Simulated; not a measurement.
# PCe, a composed functional: a self-consistent calculation at fixed positions

Program: an electronic-structure code (development build), plane waves with its own PAW datasets. The cell is a known structure type with other elements put in, then strained and with its atoms displaced. It was generated, and needn't be a real material.

## Input

Lengths are in Å, energies in eV and positions fractional. Keys for the starting density, mixing and convergence are left out.

```yaml
crystal:
  lattice:
    - [3.838042, 0.00684, 0.009293]
    - [0.00684, 3.887279, 0.017316]
    - [0.009293, 0.017316, 3.847967]
  atoms:
    - { symbol: P, position: [0.996646, 0.979574, 0.005607] }
    - { symbol: Ce, position: [0.485548, 0.494517, 0.505194] }
kpoints:
  mp_grid: { grid: [5, 5, 5], shift: [0.5, 0.5, 0.0] }
magnetization:
  spin_polarized: true
scf:
  occupations: { method: fermi_dirac }
hamiltonian:
  pseudopotentials: { kind: paw }
  xc: { exchange: { pbe: 0.63, b88: 0.37 }, correlation: pbe }
basis:
  ecutwfc: 420
```

## Result

- Free energy: -7343.4874 eV per cell, -3671.7437 eV per atom (its zero depends on the PAW datasets)
- Energy extrapolated to zero smearing: -7343.3969 eV per cell
- Valence electrons: 17
- k-points at the start of the run: 63
- Spin: collinear
- Total spin moment of the cell: about 1.0 μB

Electrons near each atom are the smooth valence density's integral over a sphere (radii in Å: P 1.39, Ce 1.40). The spheres may overlap, only waves up to 11 Å⁻¹ are summed, and the values aren't ionic charges. The spin moments are the program's own, from other spheres that don't overlap.

| Atom | Electrons | Spin moment, μB |
|---|---|---|
| P 1 | 4.27 | -0.11 |
| Ce 2 | 9.20 | 0.98 |

Long-wave Fourier components of the smooth valence density, as the integral over the cell of the density times exp(-iG·r), in electrons:

| h k l | d, Å | Re | Im |
|---|---|---|---|
| 0 1 0 | 3.887 | -3.64 | 0.16 |
| 0 0 1 | 3.848 | -3.57 | 0.11 |
| 1 0 0 | 3.838 | -3.54 | -0.53 |
| 0 1 1 | 2.747 | 5.33 | 0.14 |
| 1 1 0 | 2.736 | 5.24 | 0.69 |
| 1 -1 0 | 2.726 | 5.22 | 0.07 |
| 1 0 1 | 2.724 | 5.21 | 0.20 |
| 0 1 -1 | 2.723 | 5.19 | 0.48 |
| 1 0 -1 | 2.711 | 5.12 | 0.54 |
| 1 1 1 | 2.240 | -1.92 | -0.17 |
| 1 -1 -1 | 2.228 | -1.90 | -0.25 |
| 1 -1 1 | 2.221 | -1.91 | -0.13 |
| 1 1 -1 | 2.220 | -1.88 | -0.29 |
| 0 2 0 | 1.944 | 1.52 | 0.14 |

This state isn't known to be the ground state. An open f shell has many self-consistent states, and a run often ends in a higher one.
